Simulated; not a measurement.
# GeI3Mn, a composed functional: a self-consistent calculation at fixed positions

Program: an electronic-structure code (development build), plane waves with its own PAW datasets. The cell is a known structure type with other elements put in, then strained and with its atoms displaced. It was generated, and needn't be a real material.

## Input

Lengths are in Å, energies in eV and positions fractional. Keys for the starting density, mixing and convergence are left out.

```yaml
crystal:
  lattice:
    - [6.159588, -0.000723, -0.000133]
    - [-0.000723, 6.142214, -0.004687]
    - [-0.000133, -0.004687, 6.145651]
  atoms:
    - { symbol: Ge, position: [0.509548, 0.52789, 0.487399] }
    - { symbol: I, position: [0.997569, 0.542514, 0.493665] }
    - { symbol: I, position: [0.458171, 0.959213, 0.470266] }
    - { symbol: I, position: [0.490141, 0.482008, 0.002902] }
    - { symbol: Mn, position: [0.949647, 0.009058, 0.946448] }
kpoints:
  mp_grid: { grid: [3, 3, 3], shift: [0.5, 0.5, 0.5] }
magnetization:
  spin_polarized: false
scf:
  occupations: { method: fermi_dirac }
  lower_state_search: "off"
hamiltonian:
  pseudopotentials: { kind: paw }
  xc: { exchange: r2scan, correlation: pbe }
basis:
  ecutwfc: 500
```

## Result

- Free energy: -30782.5054 eV per cell, -6156.5011 eV per atom (its zero depends on the PAW datasets)
- Energy extrapolated to zero smearing: -30782.4894 eV per cell
- Valence electrons: 80
- k-points at the start of the run: 14
- Spin: not polarised

Electrons near each atom are the smooth valence density's integral over a sphere (radii in Å: Ge 1.40, I 1.40, Mn 1.40). The spheres may overlap, only waves up to 11 Å⁻¹ are summed, and the values aren't ionic charges.

| Atom | Electrons |
|---|---|
| Ge 1 | 12.40 |
| I 2 | 15.05 |
| I 3 | 15.09 |
| I 4 | 15.07 |
| Mn 5 | 13.59 |

Long-wave Fourier components of the smooth valence density, as its integral over the cell times exp(-iG·r), in electrons:

| h k l | d, Å | Re | Im |
|---|---|---|---|
| 1 0 0 | 6.160 | -14.0 | 0.36 |
| 0 0 1 | 6.146 | -14.3 | -0.18 |
| 0 1 0 | 6.142 | -13.7 | 7.38 |
| 1 0 -1 | 4.351 | 10.2 | -1.56 |
| 1 0 1 | 4.351 | 6.50 | 12.0 |
| 1 -1 0 | 4.350 | 9.88 | 1.32 |
| 1 1 0 | 4.349 | 11.6 | -0.41 |
| 0 1 -1 | 4.348 | 8.56 | -14.0 |
| 0 1 1 | 4.341 | 10.8 | -7.44 |
| 1 -1 1 | 3.552 | 32.2 | 10.4 |
| 1 1 -1 | 3.552 | 34.6 | 5.00 |
| 1 -1 -1 | 3.549 | 34.9 | 0.36 |
| 1 1 1 | 3.548 | 30.5 | 14.8 |
| 2 0 0 | 3.080 | 47.7 | 11.9 |

This state isn't known to be the ground state.
